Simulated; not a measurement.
# TaC, r2SCAN: a self-consistent calculation at fixed positions

Program: an electronic-structure code (development build), plane waves with its own PAW datasets. The cell is strained, with displaced atoms. It was generated, and needn't be a real material.

## Input

Lengths are in Å, energies in eV and positions fractional. Keys for the starting density, mixing and convergence are left out.

```yaml
crystal:
  lattice:
    - [-0.045238, 2.212254, 2.204414]
    - [2.20704, -0.041233, 2.200409]
    - [2.199058, 2.200268, -0.033252]
  atoms:
    - { symbol: Ta, position: [0.978199, 0.966686, 0.029869] }
    - { symbol: C, position: [0.531154, 0.494974, 0.483182] }
kpoints:
  mp_grid: { grid: [7, 7, 7], shift: [0.0, 0.0, 0.0] }
magnetization:
  spin_polarized: false
scf:
  occupations: { method: cold, width: 0.0571 }
  lower_state_search: "off"
hamiltonian:
  pseudopotentials: { kind: paw }
  xc: r2scan
basis:
  ecutwfc: 500
```

## Result

- Free energy: -10197.1145 eV per cell, -5098.5573 eV per atom (its zero depends on the PAW datasets)
- Energy extrapolated to zero smearing: -10197.1144 eV per cell
- Valence electrons: 17
- k-points at the start of the run: 172
- Spin: not polarised

Electrons near each atom are the smooth valence density's integral over a sphere (radii in Å: Ta 1.40, C 1.06). The spheres may overlap, only waves up to 11 Å⁻¹ are summed, and the values aren't ionic charges.

| Atom | Electrons |
|---|---|
| Ta 1 | 11.66 |
| C 2 | 4.16 |

Long-wave Fourier components of the smooth valence density, as the integral over the cell of the density times exp(-iG·r), in electrons:

| h k l | d, Å | Re | Im |
|---|---|---|---|
| 1 0 0 | 2.591 | 3.37 | 1.17 |
| 0 1 0 | 2.585 | 3.24 | 1.07 |
| 0 0 1 | 2.573 | 3.26 | -1.24 |
| 1 1 1 | 2.522 | 3.17 | 0.95 |
| 1 0 1 | 2.226 | 5.83 | -0.36 |
| 0 1 1 | 2.225 | 5.82 | 0.31 |
| 1 1 0 | 2.219 | 5.52 | 1.16 |
| 1 -1 0 | 1.593 | 2.50 | -0.29 |
| 1 0 -1 | 1.585 | 2.33 | 0.38 |
| 0 1 -1 | 1.582 | 2.30 | 0.64 |
| 2 1 1 | 1.561 | 2.23 | 0.34 |
| 1 2 1 | 1.558 | 2.18 | 0.59 |
| 1 1 2 | 1.555 | 2.32 | -0.02 |
| 1 -1 -1 | 1.355 | 0.81 | 0.21 |

This state isn't known to be the ground state.
